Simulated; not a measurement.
# Bi2O4HoBr, r2SCAN +U: a self-consistent calculation at fixed positions

Program: an electronic-structure code (development build), plane waves with its own PAW datasets. The cell matches entry 1526523 of the Crystallography Open Database, at 1.012 times its volume per atom.

## Input

Lengths are in Å, energies in eV and positions fractional. Keys for the starting density, mixing and convergence are left out.

```yaml
crystal:
  lattice:
    - [3.88202995, 0.0, 0.0]
    - [0.0, 3.88202995, 0.0]
    - [0.0, 0.0, 9.18131051]
  atoms:
    - { symbol: Bi, position: [0.5, 0.5, 0.7284] }
    - { symbol: Bi, position: [0.5, 0.5, 0.2716] }
    - { symbol: O, position: [0.5, 0.0, 0.847] }
    - { symbol: O, position: [0.0, 0.5, 0.847] }
    - { symbol: O, position: [0.5, 0.0, 0.153] }
    - { symbol: O, position: [0.0, 0.5, 0.153] }
    - { symbol: Ho, position: [0.0, 0.0, 0.0] }
    - { symbol: Br, position: [0.0, 0.0, 0.5] }
kpoints:
  mp_grid: { grid: [5, 5, 2], shift: [0.5, 0.5, 0.5] }
magnetization:
  spin_polarized: false
scf:
  occupations: { method: gaussian, width: 0.217 }
hamiltonian:
  pseudopotentials: { kind: paw }
  xc: r2scan
  hubbard:
    projectors: all-electron-ortho-atomic
    sites: [{ species: Ho, l: f, u_eff: 3.22 }]
basis:
  ecutwfc: 500
```

## Result

- Free energy: -41222.6236 eV per cell, -5152.8279 eV per atom (its zero depends on the PAW datasets)
- Energy extrapolated to zero smearing: -41222.6236 eV per cell
- Valence electrons: 82
- k-points at the start of the run: 25 (the crystal's symmetry wasn't imposed)
- Spin: not polarised

Electrons near each atom are the smooth valence density's integral over a sphere (radii in Å: Bi 1.40, O 0.95, Ho 1.40, Br 1.40). The spheres may overlap, only waves up to 11 Å⁻¹ are summed, and the values aren't ionic charges.

| Atom | Electrons |
|---|---|
| Bi 1 | 12.72 |
| Bi 2 | 12.72 |
| O 3 | 5.73 |
| O 4 | 5.73 |
| O 5 | 5.73 |
| O 6 | 5.73 |
| Ho 7 | 18.80 |
| Br 8 | 6.10 |

Eigenvalues of the Hubbard occupation matrices (for one spin):

- Ho 7 4f: 0.02 0.06 1.00 1.00 1.00 1.00 1.00

Long-wave Fourier components of the smooth valence density, as its integral over the cell times exp(-iG·r), in electrons:

| h k l | d, Å | Re | Im |
|---|---|---|---|
| 0 0 1 | 9.181 | 23.0 | 0.00 |
| 0 0 2 | 4.591 | -6.75 | 0.00 |
| 0 1 0 | 3.882 | 0.34 | 0.00 |
| 1 0 0 | 3.882 | 0.35 | 0.00 |
| 0 1 1 | 3.576 | 13.8 | 0.00 |
| 0 1 -1 | 3.576 | 13.8 | 0.00 |
| 1 0 1 | 3.576 | 13.8 | 0.00 |
| 1 0 -1 | 3.576 | 13.8 | 0.00 |
| 0 0 3 | 3.060 | -0.76 | 0.00 |
| 0 1 2 | 2.964 | 31.1 | 0.00 |
| 0 1 -2 | 2.964 | 31.0 | 0.00 |
| 1 0 2 | 2.964 | 31.1 | 0.00 |
| 1 0 -2 | 2.964 | 31.1 | 0.00 |
| 1 1 0 | 2.745 | 12.1 | 0.00 |

This state isn't known to be the ground state.
